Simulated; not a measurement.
# Cl4, a composed functional: a self-consistent calculation at fixed positions

Program: an electronic-structure code (development build), plane waves with its own PAW datasets. The cell is a known structure type with other elements put in, at an estimated volume. It was generated, and needn't be a real material.

## Input

Lengths are in Å, energies in eV and positions fractional. Keys for the starting density, mixing and convergence are left out.

```yaml
crystal:
  lattice:
    - [3.154623, 2.178479, 0.0]
    - [3.154623, -2.178479, 0.0]
    - [0.0, 0.0, -8.162485]
  atoms:
    - { symbol: Cl, position: [0.1349, 0.8651, 0.8901] }
    - { symbol: Cl, position: [0.3651, 0.6349, 0.3901] }
    - { symbol: Cl, position: [0.8651, 0.1349, 0.1099] }
    - { symbol: Cl, position: [0.6349, 0.3651, 0.6099] }
kpoints:
  mp_grid: { grid: [5, 5, 3], shift: [0.0, 0.0, 0.0] }
magnetization:
  spin_polarized: false
scf:
  occupations: { method: cold, width: 0.0946 }
  lower_state_search: "off"
hamiltonian:
  pseudopotentials: { kind: paw }
  xc: { exchange: r2scan, correlation: pbe }
basis:
  ecutwfc: 500
```

## Result

- Free energy: -4334.3041 eV per cell, -1083.5760 eV per atom (its zero depends on the PAW datasets)
- Energy extrapolated to zero smearing: -4334.3041 eV per cell
- Valence electrons: 28
- k-points at the start of the run: 18
- Spin: not polarised

Electrons near each atom are the smooth valence density's integral over a sphere (radii in Å: Cl 1.28). The spheres may overlap, only waves up to 11 Å⁻¹ are summed, and the values aren't ionic charges.

| Atom | Electrons |
|---|---|
| Cl 1 | 6.07 |
| Cl 2 | 6.07 |
| Cl 3 | 6.07 |
| Cl 4 | 6.07 |

Long-wave Fourier components of the smooth valence density, as its integral over the cell times exp(-iG·r), in electrons:

| h k l | d, Å | Re | Im |
|---|---|---|---|
| 0 0 2 | 4.081 | 3.63 | 0.00 |
| 0 1 1 | 3.283 | 7.66 | 0.00 |
| 0 1 -1 | 3.283 | 7.66 | 0.00 |
| 1 0 1 | 3.283 | 7.66 | 0.00 |
| 1 0 -1 | 3.283 | 7.66 | 0.00 |
| 1 1 0 | 3.155 | 14.1 | 0.00 |
| 0 1 2 | 2.693 | -8.50 | 0.00 |
| 0 1 -2 | 2.693 | 8.50 | 0.00 |
| 1 0 2 | 2.693 | 8.50 | 0.00 |
| 1 0 -2 | 2.693 | -8.50 | 0.00 |
| 1 1 2 | 2.496 | 1.95 | 0.00 |
| 1 1 -2 | 2.496 | 1.95 | 0.00 |
| 1 -1 0 | 2.179 | -0.73 | 0.00 |
| 0 1 3 | 2.167 | -2.72 | 0.00 |

This state isn't known to be the ground state.
